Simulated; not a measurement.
# Ni4Li2InSn, PBE: a self-consistent calculation at fixed positions

Program: an electronic-structure code (development build), plane waves with its own PAW datasets. The cell is a crystal's, with a point defect. It was generated, and needn't be a real material.

## Input

Lengths are in Å, energies in eV and positions fractional. Keys for the starting density, mixing and convergence are left out.

```yaml
crystal:
  lattice:
    - [-3.020571, 6.039153, 3.050577]
    - [3.010371, -0.000677, 3.041731]
    - [3.016067, 3.020511, -0.006373]
  atoms:
    - { symbol: Ni, position: [0.111898, 0.366018, 0.26428] }
    - { symbol: Ni, position: [0.619798, 0.959303, 0.224953] }
    - { symbol: Ni, position: [0.369583, 0.096556, 0.770171] }
    - { symbol: Ni, position: [0.890189, 0.629591, 0.793217] }
    - { symbol: Li, position: [0.233086, 0.764019, 0.4936] }
    - { symbol: Li, position: [0.714832, 0.183527, 0.564785] }
    - { symbol: In, position: [0.987947, 0.014271, 0.955275] }
    - { symbol: Sn, position: [0.478485, 0.534626, 0.992146] }
kpoints:
  mp_grid: { grid: [3, 5, 5], shift: [0.5, 0.5, 0.0] }
magnetization:
  spin_polarized: false
scf:
  occupations: { method: fermi_dirac }
  lower_state_search: "off"
hamiltonian:
  pseudopotentials: { kind: paw }
  xc: pbe
basis:
  ecutwfc: 420
```

## Result

- Free energy: -35390.6855 eV per cell, -4423.8357 eV per atom (its zero depends on the PAW datasets)
- Energy extrapolated to zero smearing: -35390.5988 eV per cell
- Valence electrons: 105
- k-points at the start of the run: 38
- Spin: not polarised

Electrons near each atom are the smooth valence density's integral over a sphere (radii in Å: Ni 1.38, Li 1.40, In 1.40, Sn 1.40). The spheres may overlap, only waves up to 11 Å⁻¹ are summed, and the values aren't ionic charges.

| Atom | Electrons |
|---|---|
| Ni 1 | 17.60 |
| Ni 2 | 17.58 |
| Ni 3 | 17.66 |
| Ni 4 | 17.64 |
| Li 5 | 3.15 |
| Li 6 | 3.19 |
| In 7 | 11.88 |
| Sn 8 | 12.53 |

Long-wave Fourier components of the smooth valence density, as its integral over the cell times exp(-iG·r), in electrons:

| h k l | d, Å | Re | Im |
|---|---|---|---|
| 1 0 0 | 6.998 | 0.98 | -1.82 |
| 0 1 0 | 3.666 | 7.10 | -3.55 |
| 1 0 1 | 3.647 | -0.57 | 5.38 |
| 0 1 1 | 3.638 | -8.21 | 4.64 |
| 0 0 1 | 3.501 | 20.2 | 3.16 |
| 2 0 0 | 3.499 | 18.6 | 2.34 |
| 1 -1 0 | 3.492 | 1.69 | 2.51 |
| 1 1 1 | 3.491 | 13.1 | 1.68 |
| 1 1 0 | 3.047 | -33.4 | 3.87 |
| 2 0 1 | 3.020 | -34.4 | 9.26 |
| 1 -1 -1 | 3.016 | -34.1 | -7.24 |
| 1 0 -1 | 2.786 | -2.45 | 1.10 |
| 2 1 1 | 2.781 | -10.7 | 1.67 |
| 2 -1 0 | 2.769 | 4.88 | -5.01 |

This state isn't known to be the ground state.
